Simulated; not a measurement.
# Cu2Eu2O4, PBE +U: a self-consistent calculation at fixed positions

Program: an electronic-structure code (development build), plane waves with its own PAW datasets. The cell matches entry 9008173 of the Crystallography Open Database, at 0.963 times its volume per atom.

## Input

Lengths are in Å, energies in eV and positions fractional. Keys for the starting density, mixing and convergence are left out.

```yaml
crystal:
  lattice:
    - [0.0, 2.06927832, 11.23609696]
    - [3.58409771, 0.0, 0.0]
    - [0.0, -2.06927832, 5.61804848]
  atoms:
    - { symbol: Cu, position: [0.0, 0.0, 0.0], spin: 1.0 }
    - { symbol: Cu, position: [0.5, 0.5, 0.0], spin: -1.0 }
    - { symbol: Eu, position: [0.0, 0.5, 0.5], spin: 7.0 }
    - { symbol: Eu, position: [0.5, 0.0, 0.5], spin: -7.0 }
    - { symbol: O, position: [0.108, 0.0, 0.108] }
    - { symbol: O, position: [0.608, 0.5, 0.108] }
    - { symbol: O, position: [0.392, 0.5, 0.892] }
    - { symbol: O, position: [0.892, 0.0, 0.892] }
kpoints:
  mp_grid: { grid: [3, 5, 6], shift: [0.5, 0.0, 0.0] }
magnetization:
  spin_polarized: true
scf:
  occupations: { method: fermi_dirac }
hamiltonian:
  pseudopotentials: { kind: paw }
  xc: pbe
  hubbard:
    projectors: all-electron-ortho-atomic
    sites:
      - { species: Cu, l: d, u_eff: 5.51 }
      - { species: Eu, l: f, u_eff: 4.92 }
basis:
  ecutwfc: 420
```

## Result

- Free energy: -33056.0238 eV per cell, -4132.0030 eV per atom (its zero depends on the PAW datasets)
- Energy extrapolated to zero smearing: -33056.0236 eV per cell
- Valence electrons: 96
- k-points at the start of the run: 30
- Spin: collinear
- Total spin moment of the cell: about 0.0 μB

Electrons near each atom are the smooth valence density's integral over a sphere (radii in Å: Cu 1.40, Eu 1.40, O 0.95). The spheres may overlap, only waves up to 11 Å⁻¹ are summed, and the values aren't ionic charges. The spin moments are the program's own, from other spheres that don't overlap.

| Atom | Electrons | Spin moment, μB |
|---|---|---|
| Cu 1 | 19.10 | 0.00 |
| Cu 2 | 19.10 | 0.00 |
| Eu 3 | 14.84 | 5.89 |
| Eu 4 | 14.84 | -5.89 |
| O 5 | 5.74 | -0.01 |
| O 6 | 5.74 | 0.01 |
| O 7 | 5.74 | 0.01 |
| O 8 | 5.74 | -0.01 |

Long-wave Fourier components of the smooth valence density, as its integral over the cell times exp(-iG·r), in electrons:

| h k l | d, Å | Re | Im |
|---|---|---|---|
| 2 0 1 | 5.618 | -3.07 | 0.00 |
| 1 1 0 | 3.053 | 24.2 | 0.00 |
| 1 -1 0 | 3.053 | 24.2 | 0.00 |
| 0 0 1 | 3.053 | 24.2 | 0.00 |
| 1 1 1 | 2.913 | 51.1 | 0.00 |
| 1 -1 1 | 2.913 | 51.1 | 0.00 |
| 2 0 0 | 2.913 | 51.1 | 0.00 |
| 4 0 2 | 2.809 | 36.2 | 0.00 |
| 3 1 1 | 2.499 | 28.2 | 0.00 |
| 3 -1 1 | 2.499 | 28.2 | 0.00 |
| 2 0 2 | 2.499 | 28.2 | 0.00 |
| 3 1 2 | 2.283 | -3.08 | 0.00 |
| 3 -1 2 | 2.283 | -3.08 | 0.00 |
| 4 0 1 | 2.283 | -3.07 | 0.00 |

This state isn't known to be the ground state.
